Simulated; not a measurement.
# SrSi6, r2SCAN: a self-consistent calculation at fixed positions

Program: an electronic-structure code (development build), plane waves with its own PAW datasets. The cell is a known structure type with other elements put in, at an estimated volume. It was generated, and needn't be a real material.

## Input

Lengths are in Å, energies in eV and positions fractional. Keys for the starting density, mixing and convergence are left out.

```yaml
crystal:
  lattice:
    - [5.095639, 0.0, 0.0]
    - [0.0, 5.095639, 0.0]
    - [0.0, 0.0, 5.095639]
  atoms:
    - { symbol: Sr, position: [0.0, 0.0, 0.0] }
    - { symbol: Si, position: [0.5, 0.5, 0.207] }
    - { symbol: Si, position: [0.5, 0.5, 0.793] }
    - { symbol: Si, position: [0.207, 0.5, 0.5] }
    - { symbol: Si, position: [0.793, 0.5, 0.5] }
    - { symbol: Si, position: [0.5, 0.207, 0.5] }
    - { symbol: Si, position: [0.5, 0.793, 0.5] }
kpoints:
  mp_grid: { grid: [4, 4, 4], shift: [0.5, 0.5, 0.5] }
magnetization:
  spin_polarized: false
scf:
  occupations: { method: fermi_dirac }
  lower_state_search: "off"
hamiltonian:
  pseudopotentials: { kind: paw }
  xc: r2scan
basis:
  ecutwfc: 500
```

## Result

- Free energy: -7379.1274 eV per cell, -1054.1611 eV per atom (its zero depends on the PAW datasets)
- Energy extrapolated to zero smearing: -7379.0726 eV per cell
- Valence electrons: 34
- k-points at the start of the run: 4
- Spin: not polarised

Electrons near each atom are the smooth valence density's integral over a sphere (radii in Å: Sr 1.40, Si 1.40). The spheres may overlap, only waves up to 11 Å⁻¹ are summed, and the values aren't ionic charges.

| Atom | Electrons |
|---|---|
| Sr 1 | 7.93 |
| Si 2 | 4.68 |
| Si 3 | 4.68 |
| Si 4 | 4.68 |
| Si 5 | 4.68 |
| Si 6 | 4.68 |
| Si 7 | 4.68 |

Long-wave Fourier components of the smooth valence density, as its integral over the cell times exp(-iG·r), in electrons:

| h k l | d, Å | Re | Im |
|---|---|---|---|
| 0 0 1 | 5.096 | -2.01 | 0.00 |
| 0 1 0 | 5.096 | -2.01 | 0.00 |
| 1 0 0 | 5.096 | -2.01 | 0.00 |
| 0 1 1 | 3.603 | 7.12 | 0.00 |
| 0 1 -1 | 3.603 | 7.12 | 0.00 |
| 1 0 1 | 3.603 | 7.12 | 0.00 |
| 1 0 -1 | 3.603 | 7.12 | 0.00 |
| 1 1 0 | 3.603 | 7.12 | 0.00 |
| 1 -1 0 | 3.603 | 7.12 | 0.00 |
| 1 1 1 | 2.942 | 5.94 | 0.00 |
| 1 1 -1 | 2.942 | 5.94 | 0.00 |
| 1 -1 1 | 2.942 | 5.94 | 0.00 |
| 1 -1 -1 | 2.942 | 5.94 | 0.00 |
| 0 0 2 | 2.548 | 5.35 | 0.00 |

This state isn't known to be the ground state.
